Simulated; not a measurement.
# Al4O6, r2SCAN: a self-consistent calculation at fixed positions

Program: an electronic-structure code (development build), plane waves with its own PAW datasets. The cell matches entry 1010914 of the Crystallography Open Database, at 1.041 times its volume per atom.

## Input

Lengths are in Å, energies in eV and positions fractional. Keys for the starting density, mixing and convergence are left out.

```yaml
crystal:
  lattice:
    - [5.1885867, 0.0, 0.0]
    - [2.95524468, 4.26473452, 0.0]
    - [2.95524468, 1.54759732, 3.97403179]
  atoms:
    - { symbol: Al, position: [0.355, 0.355, 0.355] }
    - { symbol: Al, position: [0.145, 0.145, 0.145] }
    - { symbol: Al, position: [0.645, 0.645, 0.645] }
    - { symbol: Al, position: [0.855, 0.855, 0.855] }
    - { symbol: O, position: [0.553, 0.947, 0.25] }
    - { symbol: O, position: [0.25, 0.553, 0.947] }
    - { symbol: O, position: [0.947, 0.25, 0.553] }
    - { symbol: O, position: [0.447, 0.053, 0.75] }
    - { symbol: O, position: [0.75, 0.447, 0.053] }
    - { symbol: O, position: [0.053, 0.75, 0.447] }
kpoints:
  mp_grid: { grid: [5, 5, 5], shift: [0.0, 0.0, 0.0] }
magnetization:
  spin_polarized: false
scf:
  occupations: { method: fermi_dirac }
  lower_state_search: "off"
hamiltonian:
  pseudopotentials: { kind: paw }
  xc: r2scan
basis:
  ecutwfc: 500
```

## Result

- Free energy: -5590.4900 eV per cell, -559.0490 eV per atom (its zero depends on the PAW datasets)
- Energy extrapolated to zero smearing: -5590.4900 eV per cell
- Valence electrons: 48
- k-points at the start of the run: 19
- Spin: not polarised

Electrons near each atom are the smooth valence density's integral over a sphere (radii in Å: Al 1.40, O 0.95). The spheres may overlap, only waves up to 11 Å⁻¹ are summed, and the values aren't ionic charges.

| Atom | Electrons |
|---|---|
| Al 1 | 3.63 |
| Al 2 | 3.63 |
| Al 3 | 3.63 |
| Al 4 | 3.63 |
| O 5 | 5.92 |
| O 6 | 5.92 |
| O 7 | 5.92 |
| O 8 | 5.92 |
| O 9 | 5.92 |
| O 10 | 5.92 |

Long-wave Fourier components of the smooth valence density, as its integral over the cell times exp(-iG·r), in electrons:

| h k l | d, Å | Re | Im |
|---|---|---|---|
| 0 1 1 | 3.521 | -4.17 | 0.00 |
| 1 0 1 | 3.521 | -4.17 | 0.00 |
| 1 1 0 | 3.521 | -4.17 | 0.00 |
| 2 1 1 | 2.581 | 2.23 | 0.00 |
| 1 1 2 | 2.581 | 2.23 | 0.00 |
| 1 2 1 | 2.581 | 2.23 | 0.00 |
| 1 0 -1 | 2.407 | -10.8 | 0.00 |
| 1 -1 0 | 2.407 | -10.8 | 0.00 |
| 0 1 -1 | 2.407 | -10.8 | 0.00 |
| 2 2 2 | 2.191 | -20.9 | 0.00 |
| 0 1 2 | 2.110 | -16.7 | 0.00 |
| 2 0 1 | 2.110 | -16.7 | 0.00 |
| 2 1 0 | 2.110 | 16.7 | 0.00 |
| 0 2 1 | 2.110 | 16.7 | 0.00 |

This state isn't known to be the ground state.
